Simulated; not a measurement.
# Ge8Eu4Rh4, r2SCAN: a self-consistent calculation at fixed positions

Program: an electronic-structure code (development build), plane waves with its own PAW datasets. The cell is a known structure type with other elements put in, at an estimated volume. It was generated, and needn't be a real material.

## Input

Lengths are in Å, energies in eV and positions fractional. Keys for the starting density, mixing and convergence are left out.

```yaml
crystal:
  lattice:
    - [0.0, 0.0, 8.947794]
    - [4.428292, 0.0, 0.0]
    - [2.214146, 8.374914, -4.473897]
  atoms:
    - { symbol: Ge, position: [0.638, 0.205, 0.59] }
    - { symbol: Ge, position: [0.048, 0.795, 0.41] }
    - { symbol: Ge, position: [0.362, 0.795, 0.41] }
    - { symbol: Ge, position: [0.952, 0.205, 0.59] }
    - { symbol: Ge, position: [0.074, 0.426, 0.148] }
    - { symbol: Ge, position: [0.926, 0.574, 0.852] }
    - { symbol: Eu, position: [0.702, 0.798, 0.404] }
    - { symbol: Eu, position: [0.298, 0.202, 0.596] }
    - { symbol: Eu, position: [0.266, 0.0, 0.0] }
    - { symbol: Eu, position: [0.734, 0.0, 0.0] }
    - { symbol: Rh, position: [0.38, 0.355, 0.29] }
    - { symbol: Rh, position: [0.09, 0.645, 0.71] }
    - { symbol: Rh, position: [0.62, 0.645, 0.71] }
    - { symbol: Rh, position: [0.91, 0.355, 0.29] }
    - { symbol: Ge, position: [0.574, 0.426, 0.148] }
    - { symbol: Ge, position: [0.426, 0.574, 0.852] }
kpoints:
  mp_grid: { grid: [3, 4, 2], shift: [0.0, 0.0, 0.0] }
magnetization:
  spin_polarized: false
scf:
  occupations: { method: fermi_dirac }
hamiltonian:
  pseudopotentials: { kind: paw }
  xc: r2scan
basis:
  ecutwfc: 500
```

## Result

- Free energy: -95187.8403 eV per cell, -5949.2400 eV per atom (its zero depends on the PAW datasets)
- Energy extrapolated to zero smearing: -95187.5554 eV per cell
- Valence electrons: 248
- k-points at the start of the run: 14 (the crystal's symmetry wasn't imposed)
- Spin: not polarised

Electrons near each atom are the smooth valence density's integral over a sphere (radii in Å: Ge 1.40, Eu 1.40, Rh 1.40). The spheres may overlap, only waves up to 11 Å⁻¹ are summed, and the values aren't ionic charges.

| Atom | Electrons |
|---|---|
| Ge 1 | 13.02 |
| Ge 2 | 13.02 |
| Ge 3 | 13.02 |
| Ge 4 | 13.02 |
| Ge 5 | 13.04 |
| Ge 6 | 13.04 |
| Eu 7 | 14.77 |
| Eu 8 | 14.77 |
| Eu 9 | 14.57 |
| Eu 10 | 14.57 |
| Rh 11 | 16.41 |
| Rh 12 | 16.41 |
| Rh 13 | 16.41 |
| Rh 14 | 16.41 |
| Ge 15 | 13.07 |
| Ge 16 | 13.07 |

Long-wave Fourier components of the smooth valence density, as its integral over the cell times exp(-iG·r), in electrons:

| h k l | d, Å | Re | Im |
|---|---|---|---|
| 0 0 1 | 8.375 | -23.5 | 0.00 |
| 1 0 0 | 7.892 | -0.50 | 0.00 |
| 1 0 -1 | 7.892 | -0.50 | 0.00 |
| 1 0 1 | 4.737 | -6.56 | 0.00 |
| 1 0 -2 | 4.737 | -6.56 | 0.00 |
| 2 0 -1 | 4.474 | -25.0 | 0.01 |
| 0 1 0 | 4.281 | -29.3 | 0.00 |
| 0 1 1 | 4.281 | -29.2 | 0.00 |
| 0 0 2 | 4.188 | -7.39 | 0.00 |
| 1 1 0 | 3.969 | -6.38 | -0.01 |
| 1 -1 -1 | 3.969 | -6.38 | -0.01 |
| 2 0 0 | 3.946 | 11.3 | 0.00 |
| 2 0 -2 | 3.946 | 11.3 | 0.00 |
| 1 1 1 | 3.587 | -2.64 | 0.00 |

This state isn't known to be the ground state.
